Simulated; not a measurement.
# SiDy, PBE: a self-consistent calculation at fixed positions

Program: an electronic-structure code (development build), plane waves with its own PAW datasets. The cell is a known structure type with other elements put in, then strained and with its atoms displaced. It was generated, and needn't be a real material.

## Input

Lengths are in Å, energies in eV and positions fractional. Keys for the starting density, mixing and convergence are left out.

```yaml
crystal:
  lattice:
    - [0.000147, 2.919789, 2.912563]
    - [2.902374, 0.005487, 2.907224]
    - [2.920772, 2.932848, -0.012912]
  atoms:
    - { symbol: Si, position: [0.513952, 0.506046, 0.487056] }
    - { symbol: Dy, position: [0.993472, 0.991248, 0.00251] }
kpoints:
  mp_grid: { grid: [5, 5, 5], shift: [0.0, 0.0, 0.5] }
magnetization:
  spin_polarized: false
scf:
  occupations: { method: fermi_dirac }
  lower_state_search: "off"
hamiltonian:
  pseudopotentials: { kind: paw }
  xc: pbe
basis:
  ecutwfc: 420
```

## Result

- Free energy: -11238.2081 eV per cell, -5619.1041 eV per atom (its zero depends on the PAW datasets)
- Energy extrapolated to zero smearing: -11237.8393 eV per cell
- Valence electrons: 24
- k-points at the start of the run: 63
- Spin: not polarised

Electrons near each atom are the smooth valence density's integral over a sphere (radii in Å: Si 1.40, Dy 1.40). The spheres may overlap, only waves up to 11 Å⁻¹ are summed, and the values aren't ionic charges.

| Atom | Electrons |
|---|---|
| Si 1 | 3.21 |
| Dy 2 | 17.89 |

Long-wave Fourier components of the smooth valence density, as the integral over the cell of the density times exp(-iG·r), in electrons:

| h k l | d, Å | Re | Im |
|---|---|---|---|
| 0 0 1 | 3.385 | 12.2 | -0.35 |
| 1 1 1 | 3.366 | 12.1 | 1.17 |
| 1 0 0 | 3.365 | 12.2 | 0.70 |
| 0 1 0 | 3.357 | 12.1 | 0.81 |
| 1 0 1 | 2.924 | 13.4 | 0.30 |
| 1 1 0 | 2.916 | 13.2 | 1.04 |
| 0 1 1 | 2.911 | 13.3 | 0.53 |
| 1 1 2 | 2.070 | 9.08 | 0.58 |
| 0 1 -1 | 2.067 | 9.06 | 0.63 |
| 1 0 -1 | 2.067 | 9.06 | 0.50 |
| 2 1 1 | 2.062 | 8.99 | 1.08 |
| 1 -1 0 | 2.056 | 9.03 | -0.13 |
| 1 2 1 | 2.054 | 8.93 | 1.20 |
| 1 0 2 | 1.767 | 7.47 | 0.07 |

This state isn't known to be the ground state. Spin polarisation was switched off, and a magnetic state may lie much lower.
